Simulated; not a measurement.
# HfLi2F6I2O2Cl2, a composed functional: a self-consistent calculation at fixed positions

Program: an electronic-structure code (development build), plane waves with its own PAW datasets. The cell is a stack of two films. It was generated, and needn't be a real material.

## Input

Lengths are in Å, energies in eV and positions fractional. Keys for the starting density, mixing and convergence are left out.

```yaml
crystal:
  lattice:
    - [4.376909, 0.004836, 0.136694]
    - [-0.00927, -8.516965, -0.09005]
    - [0.204191, 0.070171, 6.514481]
  atoms:
    - { symbol: Hf, position: [0.322434, 0.488898, 0.222122] }
    - { symbol: Li, position: [0.793112, 0.133615, 0.220144] }
    - { symbol: Li, position: [0.80791, 0.820131, 0.203594] }
    - { symbol: F, position: [0.597296, 0.293384, 0.358165] }
    - { symbol: F, position: [0.540257, 0.645851, 0.355711] }
    - { symbol: F, position: [0.583203, 0.978578, 0.360346] }
    - { symbol: F, position: [0.03798, 0.96959, 0.070164] }
    - { symbol: F, position: [0.058388, 0.314764, 0.054923] }
    - { symbol: F, position: [0.077858, 0.656604, 0.095383] }
    - { symbol: I, position: [0.827452, 0.138954, 0.613835] }
    - { symbol: I, position: [0.330257, 0.908512, 0.852008] }
    - { symbol: O, position: [0.844574, 0.994617, 0.875666] }
    - { symbol: O, position: [0.342646, 0.049018, 0.592396] }
    - { symbol: Cl, position: [0.851428, 0.366304, 0.832379] }
    - { symbol: Cl, position: [0.276996, 0.681429, 0.595365] }
kpoints:
  mp_grid: { grid: [4, 2, 3], shift: [0.5, 0.0, 0.5] }
magnetization:
  spin_polarized: false
scf:
  occupations: { method: gaussian, width: 0.0583 }
  lower_state_search: "off"
hamiltonian:
  pseudopotentials: { kind: paw }
  xc: { exchange: { rpw86: 0.22, b88: 0.78 }, correlation: pbe }
basis:
  ecutwfc: 420
```

## Result

- Free energy: -39423.4359 eV per cell, -2628.2291 eV per atom (its zero depends on the PAW datasets)
- Energy extrapolated to zero smearing: -39423.4306 eV per cell
- Valence electrons: 134
- k-points at the start of the run: 12
- Spin: not polarised

Electrons near each atom are the smooth valence density's integral over a sphere (radii in Å: Hf 1.40, Li 1.40, F 0.96, I 1.40, O 0.95, Cl 1.28). The spheres may overlap, only waves up to 11 Å⁻¹ are summed, and the values aren't ionic charges.

| Atom | Electrons |
|---|---|
| Hf 1 | 24.09 |
| Li 2 | 3.87 |
| Li 3 | 3.62 |
| F 4 | 6.72 |
| F 5 | 6.85 |
| F 6 | 6.73 |
| F 7 | 6.91 |
| F 8 | 6.78 |
| F 9 | 6.74 |
| I 10 | 15.07 |
| I 11 | 15.28 |
| O 12 | 5.65 |
| O 13 | 5.55 |
| Cl 14 | 6.42 |
| Cl 15 | 6.33 |

Long-wave Fourier components of the smooth valence density, as its integral over the cell times exp(-iG·r), in electrons:

| h k l | d, Å | Re | Im |
|---|---|---|---|
| 0 1 0 | 8.515 | 7.22 | -4.78 |
| 0 0 1 | 6.504 | 5.24 | -14.8 |
| 0 1 -1 | 5.223 | -6.27 | -27.9 |
| 0 1 1 | 5.117 | -1.06 | 43.4 |
| 1 0 0 | 4.370 | -5.04 | -13.7 |
| 0 2 0 | 4.258 | 25.4 | -0.12 |
| 1 -1 0 | 3.890 | -13.4 | 28.1 |
| 1 1 0 | 3.886 | 27.1 | 11.2 |
| 1 0 1 | 3.737 | 12.1 | -1.29 |
| 0 2 -1 | 3.598 | 9.97 | 34.8 |
| 0 2 1 | 3.528 | 8.04 | 14.2 |
| 1 0 -1 | 3.527 | 31.3 | -27.8 |
| 1 -1 1 | 3.439 | 19.6 | -25.8 |
| 1 1 1 | 3.406 | 25.8 | -0.82 |

This state isn't known to be the ground state.
